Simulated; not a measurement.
# MnN2C2S2, PBE with spin-orbit coupling: a self-consistent calculation at fixed positions

Program: an electronic-structure code (development build), plane waves with its own PAW datasets. The cell is a known structure type with other elements put in, at an estimated volume. It was generated, and needn't be a real material.

## Input

Lengths are in Å, energies in eV and positions fractional. Keys for the starting density, mixing and convergence are left out.

```yaml
crystal:
  lattice:
    - [0.0, 3.776314, 0.0]
    - [5.402662, -1.888157, 0.0]
    - [1.76938, 0.0, -5.996324]
  atoms:
    - { symbol: Mn, position: [0.0, 0.0, 0.0], spin: 4.5, spin_axis: [0.28301, 0.0, -0.95912] }
    - { symbol: "N", position: [0.86201, 0.72402, 0.82944] }
    - { symbol: "N", position: [0.13799, 0.27598, 0.17056] }
    - { symbol: C, position: [0.7618, 0.5236, 0.7829] }
    - { symbol: C, position: [0.2382, 0.4764, 0.2171] }
    - { symbol: S, position: [0.6218, 0.2436, 0.739] }
    - { symbol: S, position: [0.3782, 0.7564, 0.261] }
kpoints:
  mp_grid: { grid: [5, 4, 3], shift: [0.0, 0.0, 0.5] }
magnetization:
  noncollinear: true
  spin_orbit: true
scf:
  occupations: { method: gaussian, width: 0.0627 }
hamiltonian:
  pseudopotentials: { kind: paw_fr }
  xc: pbe
basis:
  ecutwfc: 420
```

## Result

- Free energy: -6972.1356 eV per cell, -996.0194 eV per atom (its zero depends on the PAW datasets)
- Energy extrapolated to zero smearing: -6972.1356 eV per cell
- Valence electrons: 45
- k-points at the start of the run: 31
- Spin: spinor wavefunctions
- Total spin moment of the cell: about (4.5, -0.1, -2.2) μB

Electrons near each atom are the smooth valence density's integral over a sphere (radii in Å: Mn 1.40, N 1.02, C 1.06, S 1.32). The spheres may overlap, only waves up to 11 Å⁻¹ are summed, and the values aren't ionic charges. The spin moments are the program's own, under a smooth weight round each atom that overlaps its neighbours', so an atom can show some of a neighbour's spin and they needn't add up to the total.

| Atom | Electrons | Spin moment (x, y, z), μB |
|---|---|---|
| Mn 1 | 14.19 | 3.60, -0.06, -1.76 |
| N 2 | 5.29 | 0.17, 0.00, -0.09 |
| N 3 | 5.29 | 0.17, 0.00, -0.09 |
| C 4 | 4.78 | 0.08, 0.00, -0.04 |
| C 5 | 4.78 | 0.08, 0.00, -0.04 |
| S 6 | 5.75 | 0.10, 0.00, -0.05 |
| S 7 | 5.75 | 0.10, 0.00, -0.05 |

Long-wave Fourier components of the smooth valence density, as its integral over the cell times exp(-iG·r), in electrons:

| h k l | d, Å | Re | Im |
|---|---|---|---|
| 0 0 1 | 5.996 | 18.4 | 0.00 |
| 0 1 0 | 5.182 | 5.44 | 0.00 |
| 0 1 1 | 4.621 | 10.6 | 0.00 |
| 1 0 0 | 3.548 | 11.8 | 0.00 |
| 1 -1 0 | 3.548 | 11.8 | 0.00 |
| 0 1 -1 | 3.465 | 10.3 | 0.00 |
| 1 0 1 | 3.192 | -0.08 | 0.00 |
| 1 -1 -1 | 3.192 | -0.08 | 0.00 |
| 0 0 2 | 2.998 | -2.38 | 0.00 |
| 0 1 2 | 2.987 | 8.17 | 0.00 |
| 1 0 -1 | 2.932 | 24.5 | 0.00 |
| 1 -1 1 | 2.932 | 24.5 | 0.00 |
| 0 2 1 | 2.669 | 11.1 | 0.00 |
| 0 2 0 | 2.591 | 3.20 | 0.00 |

This state isn't known to be the ground state.
